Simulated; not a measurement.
# HfCd2Sb2, r2SCANh: a self-consistent calculation at fixed positions

Program: an electronic-structure code (development build), plane waves with its own PAW datasets. The cell is a known structure type with other elements put in, then strained and with its atoms displaced. It was generated, and needn't be a real material.

## Input

Lengths are in Å, energies in eV and positions fractional. Keys for the starting density, mixing and convergence are left out.

```yaml
crystal:
  lattice:
    - [2.292484, 4.057873, 0.058806]
    - [-2.211226, 4.010959, 0.041436]
    - [0.028852, 0.096134, 7.597843]
  atoms:
    - { symbol: Hf, position: [0.064878, 0.96376, 0.025836] }
    - { symbol: Cd, position: [0.318501, 0.357314, 0.624761] }
    - { symbol: Cd, position: [0.703086, 0.596118, 0.375758] }
    - { symbol: Sb, position: [0.291791, 0.277597, 0.242932] }
    - { symbol: Sb, position: [0.715929, 0.61044, 0.765944] }
kpoints:
  mp_grid: { grid: [3, 3, 1], shift: [0, 0, 0] }
magnetization:
  spin_polarized: false
scf:
  occupations: { method: fermi_dirac, width: 0.0512 }
hamiltonian:
  pseudopotentials: { kind: paw }
  xc: r2scanh
basis:
  ecutwfc: 500
```

## Result

The hybrid ran on the mesh above. Its free energy and density were then corrected to a 5×5×3 mesh, by adding the change that an r2SCAN run showed between the two meshes.

- Free energy: -45264.1262 eV per cell, -9052.8252 eV per atom (its zero depends on the PAW datasets)
- Valence electrons: 96
- k-points at the start of the run: 5
- Spin: not polarised

Electrons near each atom are the smooth valence density's integral over a sphere (radii in Å: Hf 1.40, Cd 1.40, Sb 1.40). The spheres may overlap, only waves up to 11 Å⁻¹ are summed, and the values aren't ionic charges.

| Atom | Electrons |
|---|---|
| Hf 1 | 23.66 |
| Cd 2 | 18.79 |
| Cd 3 | 18.83 |
| Sb 4 | 13.32 |
| Sb 5 | 13.19 |

Long-wave Fourier components of the smooth valence density, as its integral over the cell times exp(-iG·r), in electrons:

| h k l | d, Å | Re | Im |
|---|---|---|---|
| 0 0 1 | 7.596 | -0.68 | -3.90 |
| 1 1 0 | 4.033 | -6.93 | -9.71 |
| 1 0 0 | 3.966 | 2.27 | -7.12 |
| 0 1 0 | 3.898 | -13.2 | -2.57 |
| 0 0 2 | 3.798 | -2.09 | -5.15 |
| 1 1 1 | 3.599 | 18.9 | -3.57 |
| 1 0 1 | 3.543 | 23.1 | -11.2 |
| 1 1 -1 | 3.526 | 32.2 | -3.42 |
| 1 0 -1 | 3.489 | 25.4 | -3.72 |
| 0 1 1 | 3.476 | 30.9 | -0.26 |
| 0 1 -1 | 3.460 | 33.7 | 13.4 |
| 1 1 2 | 2.800 | 51.0 | -2.51 |
| 1 0 2 | 2.769 | -10.2 | -9.37 |
| 1 1 -2 | 2.731 | 2.11 | 4.19 |

This state isn't known to be the ground state.
